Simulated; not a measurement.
# TlS2Cr, r2SCAN +U: a self-consistent calculation at fixed positions

Program: an electronic-structure code (development build), plane waves with its own PAW datasets. The cell is strained, with displaced atoms. It was generated, and needn't be a real material.

## Input

Lengths are in Å, energies in eV and positions fractional. Keys for the starting density, mixing and convergence are left out.

```yaml
crystal:
  lattice:
    - [3.610248, 0.031818, 0.028817]
    - [-1.777569, 3.046673, -0.003038]
    - [-1.736426, 1.032064, 7.401792]
  atoms:
    - { symbol: Tl, position: [0.180913, 0.825664, 0.506278] }
    - { symbol: S, position: [0.385714, 0.604081, 0.173019] }
    - { symbol: Cr, position: [0.029794, 0.973888, 0.008398] }
    - { symbol: S, position: [0.600328, 0.385751, 0.83004] }
kpoints:
  mp_grid: { grid: [6, 6, 3], shift: [0.0, 0.5, 0.5] }
magnetization:
  spin_polarized: true
scf:
  occupations: { method: fermi_dirac }
hamiltonian:
  pseudopotentials: { kind: paw }
  xc: r2scan
  hubbard: { projectors: atomic, sites: [{ species: Cr, l: d, u_eff: 6.93 }] }
basis:
  ecutwfc: 500
```

## Result

- Free energy: -16651.7783 eV per cell, -4162.9446 eV per atom (its zero depends on the PAW datasets)
- Energy extrapolated to zero smearing: -16651.7697 eV per cell
- Valence electrons: 39
- k-points at the start of the run: 54
- Spin: collinear
- Total spin moment of the cell: about 3.0 μB

Electrons near each atom are the smooth valence density's integral over a sphere (radii in Å: Tl 1.40, S 1.32, Cr 1.40). The spheres may overlap, only waves up to 11 Å⁻¹ are summed, and the values aren't ionic charges. The spin moments are the program's own, from other spheres that don't overlap.

| Atom | Electrons | Spin moment, μB |
|---|---|---|
| Tl 1 | 11.18 | -0.02 |
| S 2 | 5.45 | -0.30 |
| Cr 3 | 13.42 | 3.24 |
| S 4 | 5.41 | -0.30 |

Eigenvalues of the Hubbard occupation matrices (spin up; spin down):

- Cr 3 3d: 0.77 0.78 0.99 0.99 0.99; 0.08 0.09 0.09 0.31 0.32

Long-wave Fourier components of the smooth valence density, as the integral over the cell of the density times exp(-iG·r), in electrons:

| h k l | d, Å | Re | Im |
|---|---|---|---|
| 0 0 1 | 7.412 | 6.46 | -0.27 |
| 0 0 2 | 3.706 | 14.8 | -1.67 |
| 1 0 0 | 3.111 | 8.02 | -8.52 |
| 1 -1 -1 | 3.052 | 8.97 | 2.87 |
| 0 1 0 | 3.031 | 8.31 | 7.65 |
| 1 0 -1 | 3.003 | 7.11 | 4.99 |
| 1 -1 0 | 2.981 | 5.66 | -8.63 |
| 0 1 1 | 2.958 | 6.89 | -4.90 |
| 1 0 1 | 2.751 | 2.02 | 3.55 |
| 1 -1 -2 | 2.687 | 1.10 | -7.40 |
| 0 1 -1 | 2.674 | 2.00 | -3.81 |
| 1 -1 1 | 2.547 | 14.9 | 1.09 |
| 1 0 -2 | 2.541 | 14.6 | -5.44 |
| 0 1 2 | 2.530 | 14.8 | 5.36 |

This state isn't known to be the ground state.
